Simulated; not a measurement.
# Nd2Pd2P2, PBE: a self-consistent calculation at fixed positions

Program: an electronic-structure code (development build), plane waves with its own PAW datasets. The cell is strained, with displaced atoms. It was generated, and needn't be a real material.

## Input

Lengths are in Å, energies in eV and positions fractional. Keys for the starting density, mixing and convergence are left out.

```yaml
crystal:
  lattice:
    - [1.99981, 3.729968, 0.028163]
    - [-2.013456, 3.737846, 0.068615]
    - [-0.073604, 0.101666, 7.389472]
  atoms:
    - { symbol: Nd, position: [0.951929, 0.049628, 0.490826] }
    - { symbol: Nd, position: [0.007107, 0.042587, 0.006378] }
    - { symbol: Pd, position: [0.703676, 0.608631, 0.75714] }
    - { symbol: Pd, position: [0.350636, 0.355487, 0.236805] }
    - { symbol: P, position: [0.375315, 0.312902, 0.717679] }
    - { symbol: P, position: [0.656494, 0.64359, 0.242425] }
kpoints:
  mp_grid: { grid: [5, 5, 3], shift: [0.5, 0.0, 0.5] }
magnetization:
  spin_polarized: false
scf:
  occupations: { method: fermi_dirac }
  lower_state_search: "off"
hamiltonian:
  pseudopotentials: { kind: paw }
  xc: pbe
basis:
  ecutwfc: 420
```

## Result

- Free energy: -30122.1944 eV per cell, -5020.3657 eV per atom (its zero depends on the PAW datasets)
- Energy extrapolated to zero smearing: -30121.6298 eV per cell
- Valence electrons: 74
- k-points at the start of the run: 38
- Spin: not polarised

Electrons near each atom are the smooth valence density's integral over a sphere (radii in Å: Nd 1.40, Pd 1.40, P 1.39). The spheres may overlap, only waves up to 11 Å⁻¹ are summed, and the values aren't ionic charges.

| Atom | Electrons |
|---|---|
| Nd 1 | 11.70 |
| Nd 2 | 11.70 |
| Pd 3 | 17.62 |
| Pd 4 | 17.70 |
| P 5 | 4.87 |
| P 6 | 5.01 |

Long-wave Fourier components of the smooth valence density, as its integral over the cell times exp(-iG·r), in electrons:

| h k l | d, Å | Re | Im |
|---|---|---|---|
| 0 0 1 | 7.386 | 1.47 | -1.22 |
| 1 1 0 | 3.733 | 5.64 | -2.24 |
| 0 0 2 | 3.693 | -15.0 | -2.04 |
| 0 1 0 | 3.539 | -5.58 | -7.00 |
| 1 0 0 | 3.530 | 0.79 | 4.35 |
| 1 1 1 | 3.368 | 18.8 | -4.59 |
| 1 1 -1 | 3.296 | -20.0 | -0.02 |
| 0 1 1 | 3.230 | -14.9 | -1.81 |
| 1 0 -1 | 3.191 | 18.1 | -5.08 |
| 1 0 1 | 3.179 | -18.4 | 0.39 |
| 0 1 -1 | 3.155 | 13.1 | 2.43 |
| 1 1 2 | 2.661 | 21.1 | -1.35 |
| 0 1 2 | 2.595 | 23.2 | -0.66 |
| 1 1 -2 | 2.591 | 14.9 | -2.35 |

This state isn't known to be the ground state.
